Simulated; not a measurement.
# CrKP2S7, PBE +U: a self-consistent calculation at fixed positions

Program: an electronic-structure code (development build), plane waves with its own PAW datasets. The cell matches entry 1526724 of the Crystallography Open Database, at 1.026 times its volume per atom.

## Input

Lengths are in Å, energies in eV and positions fractional. Keys for the starting density, mixing and convergence are left out.

```yaml
crystal:
  lattice:
    - [4.293815, 4.833504, 0.0]
    - [4.293815, -4.833504, 0.0]
    - [0.882949, 0.0, -6.297686]
  atoms:
    - { symbol: Cr, position: [0.5, 0.5, 0.0] }
    - { symbol: K, position: [0.0962, 0.9038, 0.5] }
    - { symbol: P, position: [0.0484, 0.3548, 0.9204] }
    - { symbol: P, position: [0.6452, 0.9516, 0.0796] }
    - { symbol: S, position: [0.8191, 0.4725, 0.769] }
    - { symbol: S, position: [0.5275, 0.1809, 0.231] }
    - { symbol: S, position: [0.5124, 0.8556, 0.8219] }
    - { symbol: S, position: [0.1444, 0.4876, 0.1781] }
    - { symbol: S, position: [0.3128, 0.3676, 0.7164] }
    - { symbol: S, position: [0.6324, 0.6872, 0.2836] }
    - { symbol: S, position: [0.9772, 0.0228, 0.0] }
kpoints:
  mp_grid: { grid: [3, 3, 3], shift: [0.0, 0.0, 0.0] }
magnetization:
  spin_polarized: false
scf:
  occupations: { method: fermi_dirac }
  lower_state_search: "off"
hamiltonian:
  pseudopotentials: { kind: paw }
  xc: pbe
  hubbard: { projectors: atomic, sites: [{ species: Cr, l: d, u_eff: 6.64 }] }
total_charge: 2
basis:
  ecutwfc: 420
```

## Result

- Free energy: -12748.6558 eV per cell, -1158.9687 eV per atom (its zero depends on the PAW datasets)
- Energy extrapolated to zero smearing: -12748.5587 eV per cell
- Valence electrons: 73
- k-points at the start of the run: 10
- Spin: not polarised

Electrons near each atom are the smooth valence density's integral over a sphere (radii in Å: Cr 1.40, K 1.40, P 1.39, S 1.32). The spheres may overlap, only waves up to 11 Å⁻¹ are summed, and the values aren't ionic charges.

| Atom | Electrons |
|---|---|
| Cr 1 | 13.18 |
| K 2 | 7.77 |
| P 3 | 5.48 |
| P 4 | 5.48 |
| S 5 | 5.33 |
| S 6 | 5.33 |
| S 7 | 5.29 |
| S 8 | 5.29 |
| S 9 | 5.31 |
| S 10 | 5.31 |
| S 11 | 5.36 |

Eigenvalues of the Hubbard occupation matrices (for one spin):

- Cr 1 3d: 0.13 0.15 0.74 0.75 0.97

Long-wave Fourier components of the smooth valence density, as its integral over the cell times exp(-iG·r), in electrons:

| h k l | d, Å | Re | Im |
|---|---|---|---|
| 0 1 0 | 6.385 | -9.92 | 0.80 |
| 1 0 0 | 6.385 | -9.92 | -0.80 |
| 0 0 1 | 6.298 | 19.9 | 0.00 |
| 1 -1 0 | 4.833 | 14.3 | 3.74 |
| 0 1 1 | 4.737 | -9.95 | -8.48 |
| 1 0 1 | 4.737 | -9.95 | 8.48 |
| 0 1 -1 | 4.267 | -13.6 | -1.75 |
| 1 0 -1 | 4.267 | -13.6 | 1.75 |
| 1 1 0 | 4.252 | 6.07 | 0.00 |
| 1 -1 1 | 3.834 | 6.80 | 12.1 |
| 1 -1 -1 | 3.834 | 6.80 | 12.1 |
| 1 1 1 | 3.776 | 9.23 | 0.00 |
| 1 1 -1 | 3.317 | -2.38 | 0.00 |
| 0 2 0 | 3.193 | 15.9 | 9.71 |

This state isn't known to be the ground state.
